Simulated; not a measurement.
# Ce2Hg2NbPd3, r2SCAN: a self-consistent calculation at fixed positions

Program: an electronic-structure code (development build), plane waves with its own PAW datasets. The cell is a stack of two films. It was generated, and needn't be a real material.

## Input

Lengths are in Å, energies in eV and positions fractional. Keys for the starting density, mixing and convergence are left out.

```yaml
crystal:
  lattice:
    - [3.843121, 0.074486, 0.069661]
    - [-0.074486, -3.726805, -0.026593]
    - [0.217561, 0.083054, 12.080513]
  atoms:
    - { symbol: Ce, position: [0.328036, 0.649658, 0.241858] }
    - { symbol: Ce, position: [0.35031, 0.663267, 0.534486] }
    - { symbol: Hg, position: [0.834468, 0.218638, 0.08923] }
    - { symbol: Hg, position: [0.824979, 0.156014, 0.387341] }
    - { symbol: Nb, position: [0.516342, 0.829263, 0.890821] }
    - { symbol: Pd, position: [0.551415, 0.344772, 0.718527] }
    - { symbol: Pd, position: [0.993017, 0.892078, 0.71705] }
    - { symbol: Pd, position: [0.992188, 0.34272, 0.895838] }
kpoints:
  mp_grid: { grid: [5, 5, 2], shift: [0.0, 0.5, 0.5] }
magnetization:
  spin_polarized: false
scf:
  occupations: { method: methfessel_paxton, width: 0.0196 }
  lower_state_search: standard
hamiltonian:
  pseudopotentials: { kind: paw }
  xc: r2scan
basis:
  ecutwfc: 500
```

## Result

- Free energy: -66356.2399 eV per cell, -8294.5300 eV per atom (its zero depends on the PAW datasets)
- Energy extrapolated to zero smearing: -66356.2399 eV per cell
- Valence electrons: 131
- k-points at the start of the run: 25
- Spin: not polarised

Electrons near each atom are the smooth valence density's integral over a sphere (radii in Å: Ce 1.40, Hg 1.40, Nb 1.40, Pd 1.40). The spheres may overlap, only waves up to 11 Å⁻¹ are summed, and the values aren't ionic charges.

| Atom | Electrons |
|---|---|
| Ce 1 | 9.31 |
| Ce 2 | 9.40 |
| Hg 3 | 18.79 |
| Hg 4 | 18.79 |
| Nb 5 | 11.21 |
| Pd 6 | 17.57 |
| Pd 7 | 17.55 |
| Pd 8 | 17.66 |

Long-wave Fourier components of the smooth valence density, as its integral over the cell times exp(-iG·r), in electrons:

| h k l | d, Å | Re | Im |
|---|---|---|---|
| 0 0 1 | 12.074 | 7.76 | 21.1 |
| 0 0 2 | 6.037 | -13.7 | 10.2 |
| 0 0 3 | 4.025 | 6.54 | -19.7 |
| 1 0 0 | 3.839 | 13.5 | 21.8 |
| 0 1 0 | 3.724 | 3.60 | -22.9 |
| 1 0 1 | 3.697 | 13.8 | 3.05 |
| 1 0 -1 | 3.621 | 3.44 | 7.87 |
| 0 1 -1 | 3.572 | 2.34 | -7.26 |
| 0 1 1 | 3.546 | -11.0 | -13.4 |
| 1 0 2 | 3.293 | 1.67 | 9.60 |
| 1 0 -2 | 3.188 | 7.83 | -2.00 |
| 0 1 -2 | 3.188 | -4.84 | -8.52 |
| 0 1 2 | 3.151 | 3.56 | -4.56 |
| 0 0 4 | 3.018 | -12.8 | 17.0 |

This state isn't known to be the ground state.
